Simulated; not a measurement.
# Se8Hg2In4S, r2SCAN: a self-consistent calculation at fixed positions

Program: an electronic-structure code (development build), plane waves with its own PAW datasets. The cell is a crystal's, with a point defect. It was generated, and needn't be a real material.

## Input

Lengths are in Å, energies in eV and positions fractional. Keys for the starting density, mixing and convergence are left out.

```yaml
crystal:
  lattice:
    - [-2.924535, 2.910982, 5.992729]
    - [5.840273, 0.005597, -0.007032]
    - [2.935729, 8.688179, -5.965394]
  atoms:
    - { symbol: Se, position: [0.310778, 0.380957, 0.046421] }
    - { symbol: Se, position: [0.829277, 0.433291, 0.542192] }
    - { symbol: Se, position: [0.146617, 0.098339, 0.423902] }
    - { symbol: Se, position: [0.650331, 0.064299, 0.928016] }
    - { symbol: Se, position: [0.089647, 0.848268, 0.814566] }
    - { symbol: Se, position: [0.594363, 0.875528, 0.316541] }
    - { symbol: Se, position: [0.418053, 0.648912, 0.694105] }
    - { symbol: Se, position: [0.938209, 0.641257, 0.21382] }
    - { symbol: Hg, position: [0.998, 0.993717, 0.990575] }
    - { symbol: Hg, position: [0.492142, 0.988602, 0.506354] }
    - { symbol: In, position: [0.118578, 0.236647, 0.637258] }
    - { symbol: In, position: [0.61345, 0.227728, 0.12795] }
    - { symbol: In, position: [0.245272, 0.481898, 0.262676] }
    - { symbol: In, position: [0.724626, 0.49539, 0.742299] }
    - { symbol: S, position: [0.629848, 0.666508, 0.927102] }
kpoints:
  mp_grid: { grid: [3, 4, 2], shift: [0.5, 0.5, 0.5] }
magnetization:
  spin_polarized: true
scf:
  occupations: { method: methfessel_paxton, width: 0.0849 }
hamiltonian:
  pseudopotentials: { kind: paw }
  xc: r2scan
total_charge: -1
basis:
  ecutwfc: 500
```

## Result

- Free energy: -94829.2179 eV per cell, -6321.9479 eV per atom (its zero depends on the PAW datasets)
- Energy extrapolated to zero smearing: -94829.2182 eV per cell
- Valence electrons: 227
- k-points at the start of the run: 12
- Spin: collinear, with every site's spin moment under 0.01 μB

Electrons near each atom are the smooth valence density's integral over a sphere (radii in Å: Se 1.40, Hg 1.40, In 1.40, S 1.32). The spheres may overlap, only waves up to 11 Å⁻¹ are summed, and the values aren't ionic charges.

| Atom | Electrons |
|---|---|
| Se 1 | 15.11 |
| Se 2 | 14.99 |
| Se 3 | 15.11 |
| Se 4 | 15.17 |
| Se 5 | 15.10 |
| Se 6 | 15.10 |
| Se 7 | 15.19 |
| Se 8 | 15.01 |
| Hg 9 | 18.73 |
| Hg 10 | 18.66 |
| In 11 | 11.48 |
| In 12 | 11.49 |
| In 13 | 11.50 |
| In 14 | 11.44 |
| S 15 | 5.49 |

Long-wave Fourier components of the smooth valence density, as its integral over the cell times exp(-iG·r), in electrons:

| h k l | d, Å | Re | Im |
|---|---|---|---|
| 0 0 1 | 10.418 | 2.04 | 3.59 |
| 1 0 0 | 6.587 | -2.15 | 0.79 |
| 1 0 -1 | 5.982 | 14.5 | 5.66 |
| 1 -1 -1 | 5.253 | 19.0 | -9.61 |
| 0 1 0 | 5.243 | 14.8 | -1.83 |
| 1 0 1 | 5.228 | 7.29 | 8.67 |
| 0 0 2 | 5.209 | 11.8 | -2.86 |
| 0 1 1 | 5.100 | -2.61 | -0.20 |
| 1 -1 0 | 5.097 | 5.05 | 1.74 |
| 1 0 -2 | 4.417 | 0.48 | -0.61 |
| 1 -1 -2 | 4.368 | 7.35 | -4.76 |
| 0 1 -1 | 4.355 | 9.32 | 0.83 |
| 0 1 2 | 4.119 | 22.9 | 3.45 |
| 1 -1 1 | 4.111 | 31.9 | 0.33 |

This state isn't known to be the ground state.
